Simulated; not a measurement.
# Ge2Mg2Na4O8, PBE: a self-consistent calculation at fixed positions

Program: an electronic-structure code (development build), plane waves with its own PAW datasets. The cell is a known structure type with other elements put in, at an estimated volume. It was generated, and needn't be a real material.

## Input

Lengths are in Å, energies in eV and positions fractional. Keys for the starting density, mixing and convergence are left out.

```yaml
crystal:
  lattice:
    - [7.286667, 0.0, 0.0]
    - [0.0, 5.685811, 0.0]
    - [0.006254, 0.0, 5.427083]
  atoms:
    - { symbol: Ge, position: [0.2471, 0.68457, 0.0045] }
    - { symbol: Ge, position: [0.7471, 0.31543, 0.5045] }
    - { symbol: Mg, position: [0.0, 0.18611, 0.0] }
    - { symbol: Mg, position: [0.5, 0.81389, 0.5] }
    - { symbol: Na, position: [0.2504, 0.3202, 0.4891] }
    - { symbol: Na, position: [0.7504, 0.6798, 0.9891] }
    - { symbol: Na, position: [0.9953, 0.8197, 0.4915] }
    - { symbol: Na, position: [0.4953, 0.1803, 0.9915] }
    - { symbol: O, position: [0.222, 0.3841, 0.9235] }
    - { symbol: O, position: [0.722, 0.6159, 0.4235] }
    - { symbol: O, position: [0.2741, 0.7067, 0.33] }
    - { symbol: O, position: [0.7741, 0.2933, 0.83] }
    - { symbol: O, position: [0.0473, 0.8465, 0.9205] }
    - { symbol: O, position: [0.5473, 0.1535, 0.4205] }
    - { symbol: O, position: [0.4515, 0.7933, 0.8629] }
    - { symbol: O, position: [0.9515, 0.2067, 0.3629] }
kpoints:
  mp_grid: { grid: [3, 3, 4], shift: [0.5, 0.5, 0.5] }
magnetization:
  spin_polarized: false
scf:
  occupations: { method: fermi_dirac }
  lower_state_search: "off"
hamiltonian:
  pseudopotentials: { kind: paw }
  xc: pbe
basis:
  ecutwfc: 420
```

## Result

- Free energy: -22935.2240 eV per cell, -1433.4515 eV per atom (its zero depends on the PAW datasets)
- Energy extrapolated to zero smearing: -22935.2240 eV per cell
- Valence electrons: 132
- k-points at the start of the run: 12
- Spin: not polarised

Electrons near each atom are the smooth valence density's integral over a sphere (radii in Å: Ge 1.40, Mg 1.40, Na 1.40, O 0.95). The spheres may overlap, only waves up to 11 Å⁻¹ are summed, and the values aren't ionic charges.

| Atom | Electrons |
|---|---|
| Ge 1 | 14.74 |
| Ge 2 | 14.74 |
| Mg 3 | 9.62 |
| Mg 4 | 9.62 |
| Na 5 | 8.35 |
| Na 6 | 8.35 |
| Na 7 | 8.41 |
| Na 8 | 8.41 |
| O 9 | 5.74 |
| O 10 | 5.74 |
| O 11 | 5.75 |
| O 12 | 5.75 |
| O 13 | 5.74 |
| O 14 | 5.74 |
| O 15 | 5.74 |
| O 16 | 5.74 |

Long-wave Fourier components of the smooth valence density, as its integral over the cell times exp(-iG·r), in electrons:

| h k l | d, Å | Re | Im |
|---|---|---|---|
| 0 1 0 | 5.686 | -4.98 | 0.00 |
| 1 1 0 | 4.483 | 15.6 | -5.18 |
| 1 -1 0 | 4.483 | -15.6 | 5.18 |
| 1 0 1 | 4.355 | 4.28 | -18.3 |
| 1 0 -1 | 4.350 | 8.50 | -15.5 |
| 0 1 1 | 3.926 | 0.67 | 8.24 |
| 0 1 -1 | 3.926 | -0.67 | 8.24 |
| 2 0 0 | 3.643 | -7.90 | -0.17 |
| 1 1 1 | 3.457 | 2.50 | 4.49 |
| 1 -1 1 | 3.457 | 2.50 | 4.49 |
| 1 1 -1 | 3.455 | 0.43 | 5.77 |
| 1 -1 -1 | 3.455 | 0.43 | 5.77 |
| 2 1 0 | 3.068 | 40.2 | 0.70 |
| 2 -1 0 | 3.068 | 40.2 | 0.70 |

This state isn't known to be the ground state.
